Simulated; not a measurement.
# Li2Fe2Se4, PBE +U: a self-consistent calculation at fixed positions

Program: an electronic-structure code (development build), plane waves with its own PAW datasets. The cell is a known structure type with other elements put in, at an estimated volume. It was generated, and needn't be a real material.

## Input

Lengths are in Å, energies in eV and positions fractional. Keys for the starting density, mixing and convergence are left out.

```yaml
crystal:
  lattice:
    - [1.81292023, 1.04668866, 6.55325729]
    - [-1.81292023, 3.14006393, 0.0]
    - [1.81292023, 5.23343921, -6.55325729]
  atoms:
    - { symbol: Li, position: [0.0, 0.5, 0.5] }
    - { symbol: Li, position: [0.5, 0.5, 0.0] }
    - { symbol: Fe, position: [0.0, 0.0, 0.0], spin: 4.0 }
    - { symbol: Fe, position: [0.5, 0.0, 0.5], spin: 4.0 }
    - { symbol: Se, position: [0.031, 0.2655, 0.2345] }
    - { symbol: Se, position: [0.531, 0.2655, 0.7345] }
    - { symbol: Se, position: [0.469, 0.7345, 0.2655] }
    - { symbol: Se, position: [0.969, 0.7345, 0.7655] }
kpoints:
  mp_grid: { grid: [4, 6, 3], shift: [0.5, 0.0, 0.0] }
magnetization:
  spin_polarized: true
scf:
  occupations: { method: gaussian, width: 0.175 }
  lower_state_search: "off"
hamiltonian:
  pseudopotentials: { kind: paw }
  xc: pbe
  hubbard:
    projectors: all-electron-ortho-atomic
    sites: [{ l: d, u_eff: 3.88, site: 2 }, { l: d, u_eff: 3.88, site: 3 }]
basis:
  ecutwfc: 420
```

## Result

- Free energy: -31247.0672 eV per cell, -3905.8834 eV per atom (its zero depends on the PAW datasets)
- Energy extrapolated to zero smearing: -31247.0457 eV per cell
- Valence electrons: 102
- k-points at the start of the run: 36 (the crystal's symmetry wasn't imposed)
- Spin: collinear
- Total spin moment of the cell: about 6.0 μB

Electrons near each atom are the smooth valence density's integral over a sphere (radii in Å: Li 1.40, Fe 1.40, Se 1.40). The spheres may overlap, only waves up to 11 Å⁻¹ are summed, and the values aren't ionic charges. The spin moments are the program's own, from other spheres that don't overlap.

| Atom | Electrons | Spin moment, μB |
|---|---|---|
| Li 1 | 2.45 | 0.03 |
| Li 2 | 2.45 | 0.03 |
| Fe 3 | 15.55 | 3.10 |
| Fe 4 | 15.55 | 3.10 |
| Se 5 | 15.11 | -0.11 |
| Se 6 | 15.11 | -0.11 |
| Se 7 | 15.11 | -0.11 |
| Se 8 | 15.11 | -0.11 |

Long-wave Fourier components of the smooth valence density, as its integral over the cell times exp(-iG·r), in electrons:

| h k l | d, Å | Re | Im |
|---|---|---|---|
| 1 0 -1 | 6.553 | 41.1 | 0.00 |
| 2 0 -2 | 3.277 | -10.8 | 0.00 |
| 1 0 1 | 3.101 | 15.1 | 0.00 |
| 0 1 0 | 3.101 | 15.1 | 0.00 |
| 0 1 2 | 3.101 | 15.2 | 0.00 |
| 0 0 2 | 2.991 | -16.5 | 0.00 |
| 1 -1 -1 | 2.991 | -16.5 | 0.00 |
| 1 1 1 | 2.991 | -16.5 | 0.00 |
| 2 0 0 | 2.646 | 61.1 | 0.00 |
| 1 1 -1 | 2.646 | 61.1 | 0.00 |
| 1 -1 -3 | 2.646 | 61.5 | 0.00 |
| 1 0 -3 | 2.454 | -0.80 | 0.00 |
| 2 -1 -2 | 2.454 | -0.86 | 0.00 |
| 2 1 0 | 2.454 | -0.98 | 0.00 |

This state isn't known to be the ground state.
